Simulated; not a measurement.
# Ca2N, a composed functional: a self-consistent calculation at fixed positions

Program: an electronic-structure code (development build), plane waves with its own PAW datasets. The cell is strained, with displaced atoms. It was generated, and needn't be a real material.

## Input

Lengths are in Å, energies in eV and positions fractional. Keys for the starting density, mixing and convergence are left out.

```yaml
crystal:
  lattice:
    - [1.876883, 3.166688, -0.002619]
    - [-1.811892, 3.129165, -0.001802]
    - [-1.83498, 1.026094, 6.374707]
  atoms:
    - { symbol: Ca, position: [0.245194, 0.489108, 0.793914] }
    - { symbol: Ca, position: [0.726588, 0.542787, 0.212119] }
    - { symbol: "N", position: [0.002726, 0.00649, 0.001157] }
kpoints:
  mp_grid: { grid: [6, 6, 3], shift: [0.0, 0.0, 0.0] }
magnetization:
  spin_polarized: false
scf:
  occupations: { method: fermi_dirac }
  lower_state_search: "off"
hamiltonian:
  pseudopotentials: { kind: paw }
  xc: { exchange: r2scan, correlation: pbe }
basis:
  ecutwfc: 500
```

## Result

- Free energy: -4030.8183 eV per cell, -1343.6061 eV per atom (its zero depends on the PAW datasets)
- Energy extrapolated to zero smearing: -4030.8083 eV per cell
- Valence electrons: 25
- k-points at the start of the run: 56
- Spin: not polarised

Electrons near each atom are the smooth valence density's integral over a sphere (radii in Å: Ca 1.40, N 1.02). The spheres may overlap, only waves up to 11 Å⁻¹ are summed, and the values aren't ionic charges.

| Atom | Electrons |
|---|---|
| Ca 1 | 8.49 |
| Ca 2 | 8.47 |
| N 3 | 4.74 |

Long-wave Fourier components of the smooth valence density, as the integral over the cell of the density times exp(-iG·r), in electrons:

| h k l | d, Å | Re | Im |
|---|---|---|---|
| 0 0 1 | 6.375 | 9.21 | -0.11 |
| 0 0 2 | 3.188 | -6.33 | 0.33 |
| 1 0 0 | 3.166 | 3.13 | -0.14 |
| 0 1 1 | 3.112 | 2.74 | -0.06 |
| 1 1 0 | 3.106 | 2.47 | -0.20 |
| 1 0 -1 | 3.045 | -7.47 | -1.23 |
| 0 1 0 | 2.996 | -7.47 | 0.96 |
| 1 1 1 | 2.988 | -7.55 | 0.11 |
| 1 0 1 | 2.664 | 12.8 | 0.58 |
| 0 1 2 | 2.632 | 12.5 | -1.47 |
| 1 1 -1 | 2.631 | 12.5 | -0.09 |
| 1 0 -2 | 2.461 | -1.33 | -0.53 |
| 0 1 -1 | 2.434 | -1.09 | 0.22 |
| 1 1 2 | 2.429 | -0.92 | -0.02 |

This state isn't known to be the ground state.
